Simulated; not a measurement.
# Mo2Ta2N2, ωPBEh: a self-consistent calculation at fixed positions

Program: an electronic-structure code (development build), plane waves with its own PAW datasets. The cell matches entry 1525430 of the Crystallography Open Database, at 0.976 times its volume per atom.

## Input

Lengths are in Å, energies in eV and positions fractional. Keys for the starting density, mixing and convergence are left out.

```yaml
crystal:
  lattice:
    - [3.056616, 0.0, 0.0]
    - [0.0, 3.056616, 0.0]
    - [0.0, 0.0, 7.738268]
  atoms:
    - { symbol: Mo, position: [0.0, 0.5, 0.9], spin: 2.0 }
    - { symbol: Mo, position: [0.5, 0.0, 0.1], spin: -2.0 }
    - { symbol: Ta, position: [0.0, 0.5, 0.335], spin: 0.0 }
    - { symbol: Ta, position: [0.5, 0.0, 0.665], spin: 0.0 }
    - { symbol: "N", position: [0.0, 0.5, 0.617], spin: 0.0 }
    - { symbol: "N", position: [0.5, 0.0, 0.383], spin: 0.0 }
kpoints:
  mp_grid: { grid: [6, 6, 3], shift: [0, 0, 0] }
magnetization:
  spin_polarized: true
scf:
  occupations: { method: fermi_dirac, width: 0.0184 }
hamiltonian:
  pseudopotentials: { kind: paw }
  xc: wpbeh
basis:
  ecutwfc: 420
```

## Result

- Free energy: -30531.7110 eV per cell, -5088.6185 eV per atom (its zero depends on the PAW datasets)
- Energy extrapolated to zero smearing: -30531.7103 eV per cell
- Valence electrons: 64
- k-points at the start of the run: 20
- Spin: collinear
- Total spin moment of the cell: about 0.0 μB

Electrons near each atom are the smooth valence density's integral over a sphere (radii in Å: Mo 1.40, Ta 1.40, N 1.02). The spheres may overlap, only waves up to 11 Å⁻¹ are summed, and the values aren't ionic charges. The spin moments are the program's own, from other spheres that don't overlap.

| Atom | Electrons | Spin moment, μB |
|---|---|---|
| Mo 1 | 13.04 | 0.02 |
| Mo 2 | 13.04 | -0.02 |
| Ta 3 | 11.54 | 0.01 |
| Ta 4 | 11.54 | -0.01 |
| N 5 | 5.17 | 0.00 |
| N 6 | 5.17 | 0.00 |

Long-wave Fourier components of the smooth valence density, as its integral over the cell times exp(-iG·r), in electrons:

| h k l | d, Å | Re | Im |
|---|---|---|---|
| 0 0 1 | 7.738 | 1.89 | 0.00 |
| 0 0 2 | 3.869 | -1.31 | 0.00 |
| 0 1 1 | 2.843 | 0.00 | -2.32 |
| 0 1 -1 | 2.843 | 0.00 | 2.32 |
| 1 0 1 | 2.843 | 0.00 | 2.32 |
| 1 0 -1 | 2.843 | 0.00 | -2.32 |
| 0 0 3 | 2.579 | 9.94 | 0.00 |
| 0 1 2 | 2.398 | 0.00 | -13.9 |
| 0 1 -2 | 2.398 | 0.00 | 13.9 |
| 1 0 2 | 2.398 | 0.00 | 13.9 |
| 1 0 -2 | 2.398 | 0.00 | -13.9 |
| 1 1 0 | 2.161 | -22.5 | 0.00 |
| 1 -1 0 | 2.161 | -22.5 | 0.00 |
| 1 1 1 | 2.082 | -0.28 | 0.00 |

This state isn't known to be the ground state.
